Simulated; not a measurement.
# ErSe, PBEsol: a self-consistent calculation at fixed positions

Program: an electronic-structure code (development build), plane waves with its own PAW datasets. The cell is a known structure type with other elements put in, at an estimated volume. It was generated, and needn't be a real material.

## Input

Lengths are in Å, energies in eV and positions fractional. Keys for the starting density, mixing and convergence are left out.

```yaml
crystal:
  lattice:
    - [0.0, 2.825993, 2.825993]
    - [2.825993, 0.0, 2.825993]
    - [2.825993, 2.825993, 0.0]
  atoms:
    - { symbol: Er, position: [0.0, 0.0, 0.0] }
    - { symbol: Se, position: [0.5, 0.5, 0.5] }
kpoints:
  mp_grid: { grid: [6, 6, 6], shift: [0.0, 0.0, 0.0] }
magnetization:
  spin_polarized: false
scf:
  occupations: { method: fermi_dirac }
  lower_state_search: "off"
hamiltonian:
  pseudopotentials: { kind: paw }
  xc: pbesol
basis:
  ecutwfc: 420
```

## Result

- Free energy: -17400.8217 eV per cell, -8700.4109 eV per atom (its zero depends on the PAW datasets)
- Energy extrapolated to zero smearing: -17400.5582 eV per cell
- Valence electrons: 38
- k-points at the start of the run: 16
- Spin: not polarised

Electrons near each atom are the smooth valence density's integral over a sphere (radii in Å: Er 1.40, Se 1.40). The spheres may overlap, only waves up to 11 Å⁻¹ are summed, and the values aren't ionic charges.

| Atom | Electrons |
|---|---|
| Er 1 | 20.12 |
| Se 2 | 15.21 |

Long-wave Fourier components of the smooth valence density, as its integral over the cell times exp(-iG·r), in electrons:

| h k l | d, Å | Re | Im |
|---|---|---|---|
| 0 0 1 | 3.263 | 3.83 | 0.00 |
| 0 1 0 | 3.263 | 3.83 | 0.00 |
| 1 0 0 | 3.263 | 3.83 | 0.00 |
| 1 1 1 | 3.263 | 3.83 | 0.00 |
| 0 1 1 | 2.826 | 24.5 | 0.00 |
| 1 0 1 | 2.826 | 24.5 | 0.00 |
| 1 1 0 | 2.826 | 24.5 | 0.00 |
| 0 1 -1 | 1.998 | 18.0 | 0.00 |
| 1 0 -1 | 1.998 | 18.0 | 0.00 |
| 1 1 2 | 1.998 | 18.0 | 0.00 |
| 1 2 1 | 1.998 | 18.0 | 0.00 |
| 1 -1 0 | 1.998 | 18.0 | 0.00 |
| 2 1 1 | 1.998 | 18.0 | 0.00 |
| 1 1 -1 | 1.704 | 1.83 | 0.00 |

This state isn't known to be the ground state.
